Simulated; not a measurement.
# La2H2Rb2, PBE: a self-consistent calculation at fixed positions

Program: an electronic-structure code (development build), plane waves with its own PAW datasets. The cell is a known structure type with other elements put in, at an estimated volume. It was generated, and needn't be a real material.

## Input

Lengths are in Å, energies in eV and positions fractional. Keys for the starting density, mixing and convergence are left out.

```yaml
crystal:
  lattice:
    - [4.213892, 0.0, 0.0]
    - [0.0, 4.213892, 0.0]
    - [0.0, 0.0, 9.254828]
  atoms:
    - { symbol: La, position: [0.0, 0.5, 0.16] }
    - { symbol: La, position: [0.5, 0.0, 0.84] }
    - { symbol: H, position: [0.0, 0.0, 0.0] }
    - { symbol: H, position: [0.5, 0.5, 0.0] }
    - { symbol: Rb, position: [0.0, 0.5, 0.675] }
    - { symbol: Rb, position: [0.5, 0.0, 0.325] }
kpoints:
  mp_grid: { grid: [4, 4, 2], shift: [0.5, 0.5, 0.0] }
magnetization:
  spin_polarized: false
scf:
  occupations: { method: fermi_dirac }
  lower_state_search: "off"
hamiltonian:
  pseudopotentials: { kind: paw }
  xc: pbe
basis:
  ecutwfc: 420
```

## Result

- Free energy: -19064.1381 eV per cell, -3177.3564 eV per atom (its zero depends on the PAW datasets)
- Energy extrapolated to zero smearing: -19064.0180 eV per cell
- Valence electrons: 42
- k-points at the start of the run: 6
- Spin: not polarised

Electrons near each atom are the smooth valence density's integral over a sphere (radii in Å: La 1.40, H 0.66, Rb 1.40). The spheres may overlap, only waves up to 11 Å⁻¹ are summed, and the values aren't ionic charges.

| Atom | Electrons |
|---|---|
| La 1 | 8.26 |
| La 2 | 8.26 |
| H 3 | 0.61 |
| H 4 | 0.61 |
| Rb 5 | 7.55 |
| Rb 6 | 7.55 |

Long-wave Fourier components of the smooth valence density, as its integral over the cell times exp(-iG·r), in electrons:

| h k l | d, Å | Re | Im |
|---|---|---|---|
| 0 0 1 | 9.255 | 5.04 | 0.00 |
| 0 0 2 | 4.627 | -11.1 | 0.00 |
| 0 1 2 | 3.116 | 0.00 | 14.6 |
| 0 1 -2 | 3.116 | 0.00 | -14.6 |
| 1 0 2 | 3.116 | 0.00 | -14.6 |
| 1 0 -2 | 3.116 | 0.00 | 14.6 |
| 0 0 3 | 3.085 | 1.49 | 0.00 |
| 1 1 0 | 2.980 | -14.5 | 0.00 |
| 1 -1 0 | 2.980 | -14.5 | 0.00 |
| 1 1 1 | 2.836 | 0.97 | 0.00 |
| 1 1 -1 | 2.836 | 0.97 | 0.00 |
| 1 -1 1 | 2.836 | 0.97 | 0.00 |
| 1 -1 -1 | 2.836 | 0.97 | 0.00 |
| 1 1 2 | 2.505 | 7.25 | 0.00 |

This state isn't known to be the ground state.
